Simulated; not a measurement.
# FeC4O4, r2SCAN: a self-consistent calculation at fixed positions

Program: an electronic-structure code (development build), plane waves with its own PAW datasets. The system is an isolated atom, molecule or cluster in a periodic box.

## Input

Lengths are in Å, energies in eV and positions fractional. Keys for the starting density, mixing and convergence are left out.

```yaml
crystal:
  lattice:
    - [11.371718, 0.0, 0.0]
    - [0.0, 11.371718, 0.0]
    - [0.0, 0.0, 11.371718]
  atoms:
    - { symbol: Fe, position: [0.5, 0.5, 0.5] }
    - { symbol: C, position: [0.603065802, 0.603065802, 0.603065802] }
    - { symbol: O, position: [0.661452125, 0.661452125, 0.661452125] }
    - { symbol: C, position: [0.603065802, 0.396934198, 0.396934198] }
    - { symbol: O, position: [0.661452125, 0.338547875, 0.338547875] }
    - { symbol: C, position: [0.396934198, 0.603065802, 0.396934198] }
    - { symbol: O, position: [0.338547875, 0.661452125, 0.338547875] }
    - { symbol: C, position: [0.396934198, 0.396934198, 0.603065802] }
    - { symbol: O, position: [0.338547875, 0.338547875, 0.661452125] }
kpoints:
  mp_grid: { grid: [1, 1, 1], shift: [0.0, 0.0, 0.0] }
magnetization:
  spin_polarized: false
scf:
  occupations: { method: fermi_dirac }
  lower_state_search: "off"
hamiltonian:
  pseudopotentials: { kind: paw }
  xc: r2scan
total_charge: 1
basis:
  ecutwfc: 500
```

## Result

- Free energy: -7753.0806 eV per cell, -861.4534 eV per atom (its zero depends on the PAW datasets)
- Energy extrapolated to zero smearing: -7752.8727 eV per cell
- Valence electrons: 55
- k-points at the start of the run: 1
- Spin: not polarised

Electrons near each atom are the smooth valence density's integral over a sphere (radii in Å: Fe 1.40, C 1.06, O 0.95). The spheres may overlap, only waves up to 11 Å⁻¹ are summed, and the values aren't ionic charges.

| Atom | Electrons |
|---|---|
| Fe 1 | 15.82 |
| C 2 | 4.72 |
| O 3 | 5.94 |
| C 4 | 4.72 |
| O 5 | 5.94 |
| C 6 | 4.72 |
| O 7 | 5.94 |
| C 8 | 4.72 |
| O 9 | 5.94 |

Long-wave Fourier components of the smooth valence density, as its integral over the cell times exp(-iG·r), in electrons:

| h k l | d, Å | Re | Im |
|---|---|---|---|
| 0 0 1 | 11.372 | -39.4 | 0.00 |
| 0 1 0 | 11.372 | -39.4 | 0.00 |
| 1 0 0 | 11.372 | -39.4 | 0.00 |
| 0 1 1 | 8.041 | 30.3 | 0.00 |
| 0 1 -1 | 8.041 | 30.3 | 0.00 |
| 1 0 1 | 8.041 | 30.3 | 0.00 |
| 1 0 -1 | 8.041 | 30.3 | 0.00 |
| 1 1 0 | 8.041 | 30.3 | 0.00 |
| 1 -1 0 | 8.041 | 30.3 | 0.00 |
| 1 1 1 | 6.566 | -24.8 | -16.6 |
| 1 1 -1 | 6.566 | -24.8 | 16.6 |
| 1 -1 1 | 6.566 | -24.8 | 16.6 |
| 1 -1 -1 | 6.566 | -24.8 | -16.6 |
| 0 0 2 | 5.686 | 8.23 | 0.00 |

This state isn't known to be the ground state.
